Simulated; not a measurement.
# Sr4I2La2, r2SCAN: a self-consistent calculation at fixed positions

Program: an electronic-structure code (development build), plane waves with its own PAW datasets. The cell is a known structure type with other elements put in, at an estimated volume. It was generated, and needn't be a real material.

## Input

Lengths are in Å, energies in eV and positions fractional. Keys for the starting density, mixing and convergence are left out.

```yaml
crystal:
  lattice:
    - [4.749752, 0.0, 0.0]
    - [0.0, 8.095814, 0.0]
    - [0.0, -2.775181, 7.738396]
  atoms:
    - { symbol: Sr, position: [0.02037, 0.76842, 0.25537] }
    - { symbol: Sr, position: [0.52121, 0.76797, 0.75364] }
    - { symbol: Sr, position: [0.02121, 0.23203, 0.74636] }
    - { symbol: Sr, position: [0.52037, 0.23158, 0.24463] }
    - { symbol: I, position: [0.52013, 0.50073, 0.00034] }
    - { symbol: I, position: [0.02013, 0.49927, 0.49966] }
    - { symbol: La, position: [0.02162, 0.99945, 0.99954] }
    - { symbol: La, position: [0.52162, 0.00055, 0.50046] }
kpoints:
  mp_grid: { grid: [4, 3, 3], shift: [0.5, 0.0, 0.0] }
magnetization:
  spin_polarized: false
scf:
  occupations: { method: fermi_dirac }
  lower_state_search: "off"
hamiltonian:
  pseudopotentials: { kind: paw }
  xc: r2scan
basis:
  ecutwfc: 500
```

## Result

- Free energy: -41805.6666 eV per cell, -5225.7083 eV per atom (its zero depends on the PAW datasets)
- Energy extrapolated to zero smearing: -41805.5394 eV per cell
- Valence electrons: 96
- k-points at the start of the run: 10
- Spin: not polarised

Electrons near each atom are the smooth valence density's integral over a sphere (radii in Å: Sr 1.40, I 1.40, La 1.40). The spheres may overlap, only waves up to 11 Å⁻¹ are summed, and the values aren't ionic charges.

| Atom | Electrons |
|---|---|
| Sr 1 | 8.10 |
| Sr 2 | 8.10 |
| Sr 3 | 8.10 |
| Sr 4 | 8.10 |
| I 5 | 15.14 |
| I 6 | 15.14 |
| La 7 | 8.35 |
| La 8 | 8.35 |

Long-wave Fourier components of the smooth valence density, as its integral over the cell times exp(-iG·r), in electrons:

| h k l | d, Å | Re | Im |
|---|---|---|---|
| 0 1 0 | 7.621 | -8.39 | 0.00 |
| 0 1 -1 | 6.671 | 0.00 | -0.05 |
| 0 1 1 | 4.695 | 0.00 | 0.08 |
| 1 0 1 | 4.048 | -13.9 | 1.66 |
| 1 0 -1 | 4.048 | -13.9 | 1.66 |
| 0 1 -2 | 4.045 | -14.7 | 0.00 |
| 1 1 0 | 4.031 | -0.07 | -0.07 |
| 1 -1 0 | 4.031 | 0.07 | 0.07 |
| 0 2 -1 | 3.994 | 0.00 | -0.14 |
| 1 1 -1 | 3.869 | 12.1 | -1.55 |
| 1 -1 1 | 3.869 | 12.1 | -1.55 |
| 0 0 2 | 3.869 | 12.1 | 0.00 |
| 0 2 0 | 3.810 | 12.8 | 0.00 |
| 1 1 1 | 3.339 | 50.8 | -6.63 |

This state isn't known to be the ground state.
